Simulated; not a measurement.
# Fe4YF, PBE with spin-orbit coupling: a self-consistent calculation at fixed positions

Program: an electronic-structure code (development build), plane waves with its own PAW datasets. The cell is a known structure type with other elements put in, at an estimated volume. It was generated, and needn't be a real material.

## Input

Lengths are in Å, energies in eV and positions fractional. Keys for the starting density, mixing and convergence are left out.

```yaml
crystal:
  lattice:
    - [3.92203197, 0.0, 0.0]
    - [-1.96101599, 3.39658094, 0.0]
    - [0.0, 0.0, 6.24319729]
  atoms:
    - { symbol: Fe, position: [0.6667, 0.3333, 0.22249], spin: 4, spin_axis: [1.0, 0.0, 0.0] }
    - { symbol: Fe, position: [0.6666, 0.3333, 0.77751], spin: 4, spin_axis: [1.0, 0.0, 0.0] }
    - { symbol: Fe, position: [0.3333, 0.6667, 0.30839], spin: 4, spin_axis: [1.0, 0.0, 0.0] }
    - { symbol: Fe, position: [0.3334, 0.6667, 0.69161], spin: 4, spin_axis: [1.0, 0.0, 0.0] }
    - { symbol: "Y", position: [0.0, 0.0, 0.0] }
    - { symbol: F, position: [0.0, 0.0, 0.5] }
kpoints:
  mp_grid: { grid: [5, 5, 3], shift: [0.0, 0.0, 0.5] }
magnetization:
  noncollinear: true
  spin_orbit: true
scf:
  occupations: { method: gaussian, width: 0.1876 }
hamiltonian:
  pseudopotentials: { kind: paw_fr }
  xc: pbe
basis:
  ecutwfc: 420
```

## Result

- Free energy: -22575.2248 eV per cell, -3762.5375 eV per atom (its zero depends on the PAW datasets)
- Energy extrapolated to zero smearing: -22575.1693 eV per cell
- Valence electrons: 82
- k-points at the start of the run: 45
- Spin: spinor wavefunctions
- Total spin moment of the cell: about (8.2, 0.0, 0.0) μB

Electrons near each atom are the smooth valence density's integral over a sphere (radii in Å: Fe 1.40, Y 1.40, F 0.96). The spheres may overlap, only waves up to 11 Å⁻¹ are summed, and the values aren't ionic charges. The spin moments are the program's own, under a smooth weight round each atom that overlaps its neighbours', so an atom can show some of a neighbour's spin and they needn't add up to the total.

| Atom | Electrons | Spin moment (x, y, z), μB |
|---|---|---|
| Fe 1 | 15.87 | 1.90, 0.00, 0.00 |
| Fe 2 | 15.87 | 1.90, 0.00, 0.00 |
| Fe 3 | 15.75 | 2.14, 0.00, 0.00 |
| Fe 4 | 15.75 | 2.14, 0.00, 0.00 |
| Y 5 | 9.30 | -0.10, 0.00, 0.00 |
| F 6 | 6.58 | 0.14, 0.00, 0.00 |

Long-wave Fourier components of the smooth valence density, as its integral over the cell times exp(-iG·r), in electrons:

| h k l | d, Å | Re | Im |
|---|---|---|---|
| 0 0 1 | 6.243 | -2.97 | 0.00 |
| 0 1 0 | 3.397 | -12.7 | -0.02 |
| 1 0 0 | 3.397 | -12.7 | 0.02 |
| 1 -1 0 | 3.397 | -12.7 | -0.02 |
| 0 0 2 | 3.122 | -28.3 | 0.00 |
| 0 1 1 | 2.984 | 1.89 | -10.5 |
| 0 1 -1 | 2.984 | 1.89 | -10.5 |
| 1 0 1 | 2.984 | 1.89 | 10.5 |
| 1 0 -1 | 2.984 | 1.89 | 10.5 |
| 1 -1 1 | 2.984 | 1.89 | -10.5 |
| 1 -1 -1 | 2.984 | 1.89 | -10.5 |
| 0 1 2 | 2.298 | 24.3 | 3.22 |
| 0 1 -2 | 2.298 | 24.3 | 3.22 |
| 1 0 2 | 2.298 | 24.3 | -3.22 |

This state isn't known to be the ground state.
